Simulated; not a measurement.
# Ta2H4, PBEsol: a self-consistent calculation at fixed positions

Program: an electronic-structure code (development build), plane waves with its own PAW datasets. The cell is a known structure type with other elements put in, at an estimated volume. It was generated, and needn't be a real material.

## Input

Lengths are in Å, energies in eV and positions fractional. Keys for the starting density, mixing and convergence are left out.

```yaml
crystal:
  lattice:
    - [4.612561, 0.0, 0.0]
    - [0.0, 4.612561, 0.0]
    - [0.0, 0.0, 3.05411]
  atoms:
    - { symbol: Ta, position: [0.0, 0.0, 0.0] }
    - { symbol: Ta, position: [0.5, 0.5, 0.5] }
    - { symbol: H, position: [0.3051, 0.3051, 0.0] }
    - { symbol: H, position: [0.1949, 0.8051, 0.5] }
    - { symbol: H, position: [0.6949, 0.6949, 0.0] }
    - { symbol: H, position: [0.8051, 0.1949, 0.5] }
kpoints:
  mp_grid: { grid: [4, 4, 6], shift: [0.0, 0.0, 0.0] }
magnetization:
  spin_polarized: false
scf:
  occupations: { method: fermi_dirac }
  lower_state_search: "off"
hamiltonian:
  pseudopotentials: { kind: paw }
  xc: pbesol
basis:
  ecutwfc: 420
```

## Result

- Free energy: -19674.2142 eV per cell, -3279.0357 eV per atom (its zero depends on the PAW datasets)
- Energy extrapolated to zero smearing: -19674.1539 eV per cell
- Valence electrons: 30
- k-points at the start of the run: 24
- Spin: not polarised

Electrons near each atom are the smooth valence density's integral over a sphere (radii in Å: Ta 1.40, H 0.66). The spheres may overlap, only waves up to 11 Å⁻¹ are summed, and the values aren't ionic charges.

| Atom | Electrons |
|---|---|
| Ta 1 | 11.01 |
| Ta 2 | 11.01 |
| H 3 | 0.70 |
| H 4 | 0.70 |
| H 5 | 0.70 |
| H 6 | 0.70 |

Long-wave Fourier components of the smooth valence density, as its integral over the cell times exp(-iG·r), in electrons:

| h k l | d, Å | Re | Im |
|---|---|---|---|
| 1 1 0 | 3.262 | 14.5 | 0.00 |
| 1 -1 0 | 3.262 | 14.5 | 0.00 |
| 0 1 1 | 2.546 | 9.46 | 0.00 |
| 0 1 -1 | 2.546 | 9.46 | 0.00 |
| 1 0 1 | 2.546 | 9.46 | 0.00 |
| 1 0 -1 | 2.546 | 9.46 | 0.00 |
| 0 2 0 | 2.306 | 7.52 | 0.00 |
| 2 0 0 | 2.306 | 7.52 | 0.00 |
| 1 1 1 | 2.229 | -1.72 | 0.00 |
| 1 1 -1 | 2.229 | -1.72 | 0.00 |
| 1 -1 1 | 2.229 | 1.72 | 0.00 |
| 1 -1 -1 | 2.229 | 1.72 | 0.00 |
| 1 2 0 | 2.063 | 1.06 | 0.00 |
| 1 -2 0 | 2.063 | -1.06 | 0.00 |

This state isn't known to be the ground state.
